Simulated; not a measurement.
# SiTe2, ωPBEh: a self-consistent calculation at fixed positions

Program: an electronic-structure code (development build), plane waves with its own PAW datasets. The cell is strained, with displaced atoms. It was generated, and needn't be a real material.

## Input

Lengths are in Å, energies in eV and positions fractional. Keys for the starting density, mixing and convergence are left out.

```yaml
crystal:
  lattice:
    - [4.189818, -0.14158, 0.125424]
    - [-2.217521, 3.72182, -0.094922]
    - [0.196635, -0.05831, 6.56864]
  atoms:
    - { symbol: Si, position: [0.043414, 0.001997, 0.027474] }
    - { symbol: Te, position: [0.242914, 0.54735, 0.305442] }
    - { symbol: Te, position: [0.7212, 0.369751, 0.754564] }
kpoints:
  mp_grid: { grid: [3, 3, 2], shift: [0, 0, 0] }
magnetization:
  spin_polarized: false
scf:
  occupations: { method: fermi_dirac }
hamiltonian:
  pseudopotentials: { kind: paw }
  xc: wpbeh
basis:
  ecutwfc: 420
```

## Result

The hybrid ran on the mesh above. Its free energy and density were then corrected to a 5×5×3 mesh, by adding the change that a PBE run showed between the two meshes.

- Free energy: -14597.1661 eV per cell, -4865.7220 eV per atom (its zero depends on the PAW datasets)
- Valence electrons: 36
- k-points at the start of the run: 10
- Spin: not polarised

Electrons near each atom are the smooth valence density's integral over a sphere (radii in Å: Si 1.40, Te 1.40). The spheres may overlap, only waves up to 11 Å⁻¹ are summed, and the values aren't ionic charges.

| Atom | Electrons |
|---|---|
| Si 1 | 2.76 |
| Te 2 | 13.93 |
| Te 3 | 13.91 |

Long-wave Fourier components of the smooth valence density, as its integral over the cell times exp(-iG·r), in electrons:

| h k l | d, Å | Re | Im |
|---|---|---|---|
| 0 0 1 | 6.559 | -1.45 | 0.33 |
| 1 -1 0 | 3.733 | -8.67 | 1.11 |
| 0 1 0 | 3.644 | -16.3 | -4.78 |
| 1 0 0 | 3.525 | -0.07 | -0.55 |
| 1 -1 1 | 3.332 | 19.2 | -6.83 |
| 0 0 2 | 3.280 | -16.6 | 6.66 |
| 0 1 -1 | 3.206 | -5.79 | -3.16 |
| 0 1 1 | 3.166 | 13.9 | 0.74 |
| 1 -1 -1 | 3.163 | -14.5 | -0.75 |
| 1 0 1 | 3.161 | -17.9 | 0.95 |
| 1 0 -1 | 3.051 | 19.0 | 5.46 |
| 1 -1 2 | 2.541 | 2.75 | -1.66 |
| 0 1 -2 | 2.456 | 12.3 | 8.97 |
| 1 0 2 | 2.454 | 5.84 | -1.72 |

This state isn't known to be the ground state.
